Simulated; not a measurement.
# Mn2As2Eu, PBE: a self-consistent calculation at fixed positions

Program: an electronic-structure code (development build), plane waves with its own PAW datasets. The cell is a crystal's, with a point defect. It was generated, and needn't be a real material.

## Input

Lengths are in Å, energies in eV and positions fractional. Keys for the starting density, mixing and convergence are left out.

```yaml
crystal:
  lattice:
    - [2.212275, 3.736422, -0.042242]
    - [-2.095541, 3.669026, -0.002553]
    - [-0.066887, -0.043587, 7.161648]
  atoms:
    - { symbol: Mn, position: [0.317031, 0.342366, 0.260038] }
    - { symbol: As, position: [0.686342, 0.673964, 0.735825] }
    - { symbol: Eu, position: [0.024707, 0.994747, 0.005409] }
    - { symbol: Mn, position: [0.318373, 0.316107, 0.620176] }
    - { symbol: As, position: [0.627165, 0.679821, 0.384737] }
kpoints:
  mp_grid: { grid: [5, 5, 3], shift: [0.0, 0.5, 0.0] }
magnetization:
  spin_polarized: false
scf:
  occupations: { method: fermi_dirac }
  lower_state_search: "off"
hamiltonian:
  pseudopotentials: { kind: paw }
  xc: pbe
basis:
  ecutwfc: 420
```

## Result

- Free energy: -26268.0949 eV per cell, -5253.6190 eV per atom (its zero depends on the PAW datasets)
- Energy extrapolated to zero smearing: -26267.5705 eV per cell
- Valence electrons: 77
- k-points at the start of the run: 38
- Spin: not polarised

Electrons near each atom are the smooth valence density's integral over a sphere (radii in Å: Mn 1.40, As 1.40, Eu 1.40). The spheres may overlap, only waves up to 11 Å⁻¹ are summed, and the values aren't ionic charges.

| Atom | Electrons |
|---|---|
| Mn 1 | 14.34 |
| As 2 | 14.13 |
| Eu 3 | 14.71 |
| Mn 4 | 14.22 |
| As 5 | 13.98 |

Long-wave Fourier components of the smooth valence density, as its integral over the cell times exp(-iG·r), in electrons:

| h k l | d, Å | Re | Im |
|---|---|---|---|
| 0 0 1 | 7.160 | -7.58 | -0.28 |
| 1 0 0 | 3.773 | -10.8 | -4.48 |
| 1 1 0 | 3.701 | -14.0 | -2.14 |
| 0 1 0 | 3.672 | -9.77 | 0.22 |
| 0 0 2 | 3.580 | -9.31 | -1.62 |
| 1 0 -1 | 3.369 | 28.1 | -2.12 |
| 1 0 1 | 3.308 | 11.8 | 1.50 |
| 1 1 -1 | 3.304 | 14.2 | 4.11 |
| 0 1 1 | 3.281 | 12.4 | 0.97 |
| 1 1 1 | 3.272 | 24.3 | -3.41 |
| 0 1 -1 | 3.255 | 22.9 | -0.54 |
| 1 0 -2 | 2.626 | 27.3 | 2.09 |
| 1 1 -2 | 2.588 | 5.16 | -5.51 |
| 0 1 2 | 2.576 | 2.58 | 0.07 |

This state isn't known to be the ground state.
